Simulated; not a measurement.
# Na2O4H2, BLYP: a self-consistent calculation at fixed positions

Program: an electronic-structure code (development build), plane waves with its own PAW datasets. The cell is a crystal's, with a point defect. It was generated, and needn't be a real material. It carries a charge of -2 e.

## Input

Lengths are in Å, energies in eV and positions fractional. Keys for the starting density, mixing and convergence are left out.

```yaml
crystal:
  lattice:
    - [3.467869, 0.098002, -0.007774]
    - [1.590878, -5.028002, -0.006841]
    - [0.011345, -0.002953, -5.08335]
  atoms:
    - { symbol: Na, position: [0.336761, 0.369134, 0.756307] }
    - { symbol: O, position: [0.707591, 0.611949, 0.293273] }
    - { symbol: H, position: [0.99635, 0.054508, 0.736624] }
    - { symbol: H, position: [0.02172, 0.954491, 0.240272] }
    - { symbol: O, position: [0.175614, 0.787417, 0.960119] }
    - { symbol: Na, position: [0.886681, 0.228089, 0.480684] }
    - { symbol: O, position: [0.906459, 0.249718, 0.996233] }
    - { symbol: O, position: [0.131907, 0.775879, 0.510405] }
kpoints:
  mp_grid: { grid: [5, 4, 4], shift: [0.5, 0.5, 0.5] }
magnetization:
  spin_polarized: false
scf:
  occupations: { method: gaussian, width: 0.0785 }
  lower_state_search: "off"
hamiltonian:
  pseudopotentials: { kind: paw }
  xc: blyp
total_charge: -2
basis:
  ecutwfc: 420
```

## Result

- Free energy: -5266.5170 eV per cell, -658.3146 eV per atom (its zero depends on the PAW datasets)
- Energy extrapolated to zero smearing: -5266.5088 eV per cell
- Valence electrons: 46
- k-points at the start of the run: 40
- Spin: not polarised

Electrons near each atom are the smooth valence density's integral over a sphere (radii in Å: Na 1.40, O 0.95, H 0.66). The spheres may overlap, only waves up to 11 Å⁻¹ are summed, and the values aren't ionic charges.

| Atom | Electrons |
|---|---|
| Na 1 | 8.69 |
| O 2 | 5.40 |
| H 3 | 0.60 |
| H 4 | 0.51 |
| O 5 | 5.44 |
| Na 6 | 8.94 |
| O 7 | 5.56 |
| O 8 | 5.45 |

Long-wave Fourier components of the smooth valence density, as the integral over the cell of the density times exp(-iG·r), in electrons:

| h k l | d, Å | Re | Im |
|---|---|---|---|
| 0 0 1 | 5.083 | -3.27 | 3.42 |
| 0 1 0 | 5.071 | -4.75 | -4.48 |
| 0 1 1 | 3.592 | 6.61 | -0.24 |
| 0 1 -1 | 3.588 | -6.27 | 1.57 |
| 1 0 0 | 3.336 | 11.1 | -1.85 |
| 1 1 0 | 3.223 | 13.6 | -2.71 |
| 1 0 1 | 2.794 | 8.74 | -5.77 |
| 1 0 -1 | 2.784 | -13.1 | -1.67 |
| 1 1 1 | 2.728 | -12.0 | 1.38 |
| 1 1 -1 | 2.716 | 8.56 | 0.02 |
| 0 0 2 | 2.542 | 6.86 | 5.46 |
| 0 2 0 | 2.535 | -16.0 | 3.67 |
| 1 -1 0 | 2.490 | -0.71 | 2.00 |
| 1 2 0 | 2.354 | 1.55 | -1.53 |

This state isn't known to be the ground state.
